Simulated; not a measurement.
# BaSm2CoO5, PBE: a self-consistent calculation at fixed positions

Program: an electronic-structure code (development build), plane waves with its own PAW datasets. The cell is strained, with displaced atoms. It was generated, and needn't be a real material.

## Input

Lengths are in Å, energies in eV and positions fractional. Keys for the starting density, mixing and convergence are left out.

```yaml
crystal:
  lattice:
    - [0.056391, 6.115273, -0.028318]
    - [3.707409, 0.036186, -0.052015]
    - [1.96225, 3.103801, -5.810871]
  atoms:
    - { symbol: Ba, position: [0.989141, 0.009361, 0.011362] }
    - { symbol: Sm, position: [0.694784, 0.203729, 0.603689] }
    - { symbol: Sm, position: [0.297994, 0.778387, 0.40726] }
    - { symbol: Co, position: [0.49742, 0.506041, 0.002765] }
    - { symbol: O, position: [0.49264, 0.971414, 0.008085] }
    - { symbol: O, position: [0.11371, 0.356005, 0.306869] }
    - { symbol: O, position: [0.583302, 0.35871, 0.303233] }
    - { symbol: O, position: [0.8975, 0.648442, 0.703908] }
    - { symbol: O, position: [0.417296, 0.662561, 0.705372] }
kpoints:
  mp_grid: { grid: [4, 5, 3], shift: [0.5, 0.0, 0.0] }
magnetization:
  spin_polarized: false
scf:
  occupations: { method: fermi_dirac }
  lower_state_search: "off"
hamiltonian:
  pseudopotentials: { kind: paw }
  xc: pbe
basis:
  ecutwfc: 420
```

## Result

- Free energy: -30402.8544 eV per cell, -3378.0949 eV per atom (its zero depends on the PAW datasets)
- Energy extrapolated to zero smearing: -30402.0998 eV per cell
- Valence electrons: 89
- k-points at the start of the run: 30
- Spin: not polarised

Electrons near each atom are the smooth valence density's integral over a sphere (radii in Å: Ba 1.40, Sm 1.40, Co 1.39, O 0.95). The spheres may overlap, only waves up to 11 Å⁻¹ are summed, and the values aren't ionic charges.

| Atom | Electrons |
|---|---|
| Ba 1 | 7.35 |
| Sm 2 | 13.82 |
| Sm 3 | 13.85 |
| Co 4 | 17.23 |
| O 5 | 5.80 |
| O 6 | 5.61 |
| O 7 | 5.62 |
| O 8 | 5.61 |
| O 9 | 5.62 |

Long-wave Fourier components of the smooth valence density, as its integral over the cell times exp(-iG·r), in electrons:

| h k l | d, Å | Re | Im |
|---|---|---|---|
| 0 0 1 | 5.769 | -0.20 | -0.11 |
| 1 0 1 | 5.423 | -22.6 | 0.53 |
| 1 0 0 | 5.382 | -23.1 | -0.51 |
| 0 1 1 | 3.557 | -8.22 | 1.79 |
| 0 1 0 | 3.500 | -11.3 | 1.85 |
| 1 0 2 | 3.269 | 2.75 | -0.47 |
| 1 0 -1 | 3.242 | 2.59 | 0.46 |
| 1 1 1 | 3.196 | -4.39 | -2.54 |
| 1 -1 0 | 3.143 | -5.14 | 2.43 |
| 2 0 1 | 3.057 | 20.3 | 2.04 |
| 0 0 2 | 2.884 | 11.1 | -0.84 |
| 1 1 2 | 2.830 | 23.2 | -1.39 |
| 1 -1 -1 | 2.782 | 22.6 | 2.44 |
| 1 1 0 | 2.762 | 23.8 | -0.26 |

This state isn't known to be the ground state.
